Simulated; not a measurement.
# Se4Al2, HSE06: a self-consistent calculation at fixed positions

Program: an electronic-structure code (development build), plane waves with its own PAW datasets. The cell is a known structure type with other elements put in, at an estimated volume. It was generated, and needn't be a real material.

## Input

Lengths are in Å, energies in eV and positions fractional. Keys for the starting density, mixing and convergence are left out.

```yaml
crystal:
  lattice:
    - [0.0, 4.105846, 4.105846]
    - [4.105846, 0.0, 4.105846]
    - [4.105846, 4.105846, 0.0]
  atoms:
    - { symbol: Se, position: [0.625, 0.625, 0.625] }
    - { symbol: Se, position: [0.125, 0.625, 0.625] }
    - { symbol: Se, position: [0.625, 0.625, 0.125] }
    - { symbol: Se, position: [0.625, 0.125, 0.625] }
    - { symbol: Al, position: [0.0, 0.0, 0.0] }
    - { symbol: Al, position: [0.25, 0.25, 0.25] }
kpoints:
  mp_grid: { grid: [2, 2, 2], shift: [0, 0, 0] }
magnetization:
  spin_polarized: false
scf:
  occupations: { method: gaussian, width: 0.124 }
hamiltonian:
  pseudopotentials: { kind: paw }
  xc: hse06
basis:
  ecutwfc: 420
```

## Result

The hybrid ran on the mesh above. Its free energy and density were then corrected to a 4×4×4 mesh, by adding the change that a PBE run showed between the two meshes.

- Free energy: -22953.7688 eV per cell, -3825.6281 eV per atom (its zero depends on the PAW datasets)
- Valence electrons: 70
- k-points at the start of the run: 3
- Spin: not polarised

Electrons near each atom are the smooth valence density's integral over a sphere (radii in Å: Se 1.40, Al 1.40). The spheres may overlap, only waves up to 11 Å⁻¹ are summed, and the values aren't ionic charges.

| Atom | Electrons |
|---|---|
| Se 1 | 14.78 |
| Se 2 | 14.78 |
| Se 3 | 14.78 |
| Se 4 | 14.78 |
| Al 5 | 1.55 |
| Al 6 | 1.55 |

Long-wave Fourier components of the smooth valence density, as its integral over the cell times exp(-iG·r), in electrons:

| h k l | d, Å | Re | Im |
|---|---|---|---|
| 0 0 1 | 4.741 | -17.6 | 17.6 |
| 0 1 0 | 4.741 | -17.6 | 17.6 |
| 1 0 0 | 4.741 | -17.6 | 17.6 |
| 1 1 1 | 4.741 | -17.6 | -17.6 |
| 0 1 -1 | 2.903 | 0.52 | 0.00 |
| 1 0 -1 | 2.903 | 0.52 | 0.00 |
| 1 1 2 | 2.903 | 0.52 | 0.00 |
| 1 2 1 | 2.903 | 0.52 | 0.00 |
| 1 -1 0 | 2.903 | 0.52 | 0.00 |
| 2 1 1 | 2.903 | 0.52 | 0.00 |
| 0 1 2 | 2.476 | 13.5 | 13.5 |
| 0 2 1 | 2.476 | 13.5 | 13.5 |
| 1 0 2 | 2.476 | 13.5 | 13.5 |
| 1 1 -1 | 2.476 | 13.5 | -13.5 |

This state isn't known to be the ground state.
